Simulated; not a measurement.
# YAu3, PBE: a self-consistent calculation at fixed positions

Program: an electronic-structure code (development build), plane waves with its own PAW datasets. The cell is a known structure type with other elements put in, at an estimated volume. It was generated, and needn't be a real material.

## Input

Lengths are in Å, energies in eV and positions fractional. Keys for the starting density, mixing and convergence are left out.

```yaml
crystal:
  lattice:
    - [4.38649, 0.0, 0.0]
    - [0.0, 4.38649, 0.0]
    - [0.0, 0.0, 4.38649]
  atoms:
    - { symbol: "Y", position: [0.0, 0.0, 0.0] }
    - { symbol: Au, position: [0.0, 0.5, 0.5] }
    - { symbol: Au, position: [0.5, 0.0, 0.5] }
    - { symbol: Au, position: [0.5, 0.5, 0.0] }
kpoints:
  mp_grid: { grid: [4, 4, 4], shift: [0.5, 0.5, 0.5] }
magnetization:
  spin_polarized: false
scf:
  occupations: { method: fermi_dirac }
  lower_state_search: "off"
hamiltonian:
  pseudopotentials: { kind: paw }
  xc: pbe
basis:
  ecutwfc: 420
```

## Result

- Free energy: -43298.7169 eV per cell, -10824.6792 eV per atom (its zero depends on the PAW datasets)
- Energy extrapolated to zero smearing: -43298.6485 eV per cell
- Valence electrons: 68
- k-points at the start of the run: 4
- Spin: not polarised

Electrons near each atom are the smooth valence density's integral over a sphere (radii in Å: Y 1.40, Au 1.40). The spheres may overlap, only waves up to 11 Å⁻¹ are summed, and the values aren't ionic charges.

| Atom | Electrons |
|---|---|
| Y 1 | 8.79 |
| Au 2 | 17.79 |
| Au 3 | 17.79 |
| Au 4 | 17.79 |

Long-wave Fourier components of the smooth valence density, as the integral over the cell of the density times exp(-iG·r), in electrons:

| h k l | d, Å | Re | Im |
|---|---|---|---|
| 0 0 1 | 4.386 | -7.70 | 0.00 |
| 0 1 0 | 4.386 | -7.70 | 0.00 |
| 1 0 0 | 4.386 | -7.70 | 0.00 |
| 0 1 1 | 3.102 | -6.66 | 0.00 |
| 0 1 -1 | 3.102 | -6.66 | 0.00 |
| 1 0 1 | 3.102 | -6.66 | 0.00 |
| 1 0 -1 | 3.102 | -6.66 | 0.00 |
| 1 1 0 | 3.102 | -6.66 | 0.00 |
| 1 -1 0 | 3.102 | -6.66 | 0.00 |
| 1 1 1 | 2.533 | 33.7 | 0.00 |
| 1 1 -1 | 2.533 | 33.7 | 0.00 |
| 1 -1 1 | 2.533 | 33.7 | 0.00 |
| 1 -1 -1 | 2.533 | 33.7 | 0.00 |
| 0 0 2 | 2.193 | 27.8 | 0.00 |

This state isn't known to be the ground state.
